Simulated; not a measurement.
# S4Ga2Mn, r2SCAN: a self-consistent calculation at fixed positions

Program: an electronic-structure code (development build), plane waves with its own PAW datasets. The cell is a crystal's, with a point defect. It was generated, and needn't be a real material.

## Input

Lengths are in Å, energies in eV and positions fractional. Keys for the starting density, mixing and convergence are left out.

```yaml
crystal:
  lattice:
    - [0.011954, 5.271433, 0.021044]
    - [5.229525, 0.011954, 0.086365]
    - [2.538879, 2.621747, -4.869503]
  atoms:
    - { symbol: S, position: [0.397839, 0.367967, 0.752289] }
    - { symbol: Ga, position: [0.633647, 0.157131, 0.245386] }
    - { symbol: S, position: [0.852884, 0.872545, 0.771846] }
    - { symbol: S, position: [0.125303, 0.6229, 0.23046] }
    - { symbol: Mn, position: [0.245761, 0.746807, 0.502162] }
    - { symbol: Ga, position: [0.763278, 0.259375, 0.486307] }
    - { symbol: S, position: [0.988103, 0.989967, 0.992345] }
kpoints:
  mp_grid: { grid: [4, 4, 4], shift: [0.0, 0.0, 0.0] }
magnetization:
  spin_polarized: false
scf:
  occupations: { method: fermi_dirac, width: 0.0573 }
  lower_state_search: "off"
hamiltonian:
  pseudopotentials: { kind: paw }
  xc: r2scan
total_charge: -2
basis:
  ecutwfc: 500
```

## Result

- Free energy: -15087.8294 eV per cell, -2155.4042 eV per atom (its zero depends on the PAW datasets)
- Energy extrapolated to zero smearing: -15087.8026 eV per cell
- Valence electrons: 67
- k-points at the start of the run: 36
- Spin: not polarised

Electrons near each atom are the smooth valence density's integral over a sphere (radii in Å: S 1.32, Ga 1.40, Mn 1.40). The spheres may overlap, only waves up to 11 Å⁻¹ are summed, and the values aren't ionic charges.

| Atom | Electrons |
|---|---|
| S 1 | 5.61 |
| Ga 2 | 12.60 |
| S 3 | 5.71 |
| S 4 | 5.67 |
| Mn 5 | 14.76 |
| Ga 6 | 12.98 |
| S 7 | 5.80 |

Long-wave Fourier components of the smooth valence density, as its integral over the cell times exp(-iG·r), in electrons:

| h k l | d, Å | Re | Im |
|---|---|---|---|
| 0 0 1 | 4.921 | -18.1 | -7.39 |
| 0 1 0 | 4.681 | 6.33 | -4.22 |
| 1 0 0 | 4.662 | 0.11 | 4.39 |
| 1 0 1 | 4.631 | 8.81 | 6.06 |
| 0 1 1 | 4.554 | -2.09 | -3.96 |
| 1 1 1 | 3.720 | -12.0 | -0.60 |
| 1 -1 0 | 3.704 | -24.9 | -1.47 |
| 1 1 0 | 3.010 | 24.1 | 16.3 |
| 1 -1 1 | 2.985 | 20.7 | 17.6 |
| 1 -1 -1 | 2.934 | 22.6 | -17.3 |
| 1 1 2 | 2.927 | 19.9 | -15.2 |
| 0 1 -1 | 2.821 | 9.59 | 2.14 |
| 1 0 -1 | 2.795 | -3.98 | -2.10 |
| 1 0 2 | 2.776 | 5.62 | -5.96 |

This state isn't known to be the ground state.
